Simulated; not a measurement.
# I2SiH2, Hartree-Fock: a self-consistent calculation at fixed positions

Program: an electronic-structure code (development build), plane waves with its own PAW datasets. The cell is a known structure type with other elements put in, at an estimated volume. It was generated, and needn't be a real material.

## Input

Lengths are in Å, energies in eV and positions fractional. Keys for the starting density, mixing and convergence are left out.

```yaml
crystal:
  lattice:
    - [-3.779407, 0.0, 2.45309]
    - [3.779407, 0.0, 2.45309]
    - [0.0, 6.756914, 2.45309]
  atoms:
    - { symbol: I, position: [0.10695, 0.10695, 0.272] }
    - { symbol: I, position: [0.37895, 0.37895, 0.728] }
    - { symbol: Si, position: [0.99625, 0.99625, 0.0] }
    - { symbol: H, position: [0.76067, 0.98633, 0.0] }
    - { symbol: H, position: [0.98633, 0.76067, 0.0] }
kpoints:
  mp_grid: { grid: [3, 3, 2], shift: [0, 0, 0] }
magnetization:
  spin_polarized: false
scf:
  occupations: { method: fermi_dirac, width: 0.0558 }
hamiltonian:
  pseudopotentials: { kind: paw }
  xc: hf
basis:
  ecutwfc: 420
```

## Result

The hybrid ran on the mesh above. Its free energy and density were then corrected to a 5×5×3 mesh, by adding the change that a PBE run showed between the two meshes.

- Free energy: -15548.9589 eV per cell, -3109.7918 eV per atom (its zero depends on the PAW datasets)
- Valence electrons: 40
- k-points at the start of the run: 8
- Spin: not polarised

Electrons near each atom are the smooth valence density's integral over a sphere (radii in Å: I 1.40, Si 1.40, H 0.66). The spheres may overlap, only waves up to 11 Å⁻¹ are summed, and the values aren't ionic charges.

| Atom | Electrons |
|---|---|
| I 1 | 15.32 |
| I 2 | 15.32 |
| Si 3 | 5.28 |
| H 4 | 1.09 |
| H 5 | 1.09 |

Long-wave Fourier components of the smooth valence density, as its integral over the cell times exp(-iG·r), in electrons:

| h k l | d, Å | Re | Im |
|---|---|---|---|
| 0 0 1 | 6.757 | 0.73 | 0.00 |
| 0 1 0 | 3.937 | 3.44 | -15.1 |
| 0 1 1 | 3.937 | 3.44 | -15.1 |
| 1 0 0 | 3.937 | 3.44 | -15.1 |
| 1 0 1 | 3.937 | 3.44 | -15.1 |
| 1 -1 0 | 3.779 | 25.8 | 0.00 |
| 0 0 2 | 3.378 | -18.5 | 0.00 |
| 1 -1 1 | 3.299 | -1.36 | 0.00 |
| 1 -1 -1 | 3.299 | -1.36 | 0.00 |
| 0 1 2 | 3.038 | 1.12 | 18.0 |
| 0 1 -1 | 3.038 | 1.12 | 18.0 |
| 1 0 2 | 3.038 | 1.12 | 18.0 |
| 1 0 -1 | 3.038 | 1.12 | 18.0 |
| 1 -1 2 | 2.519 | -15.6 | 0.00 |

This state isn't known to be the ground state.
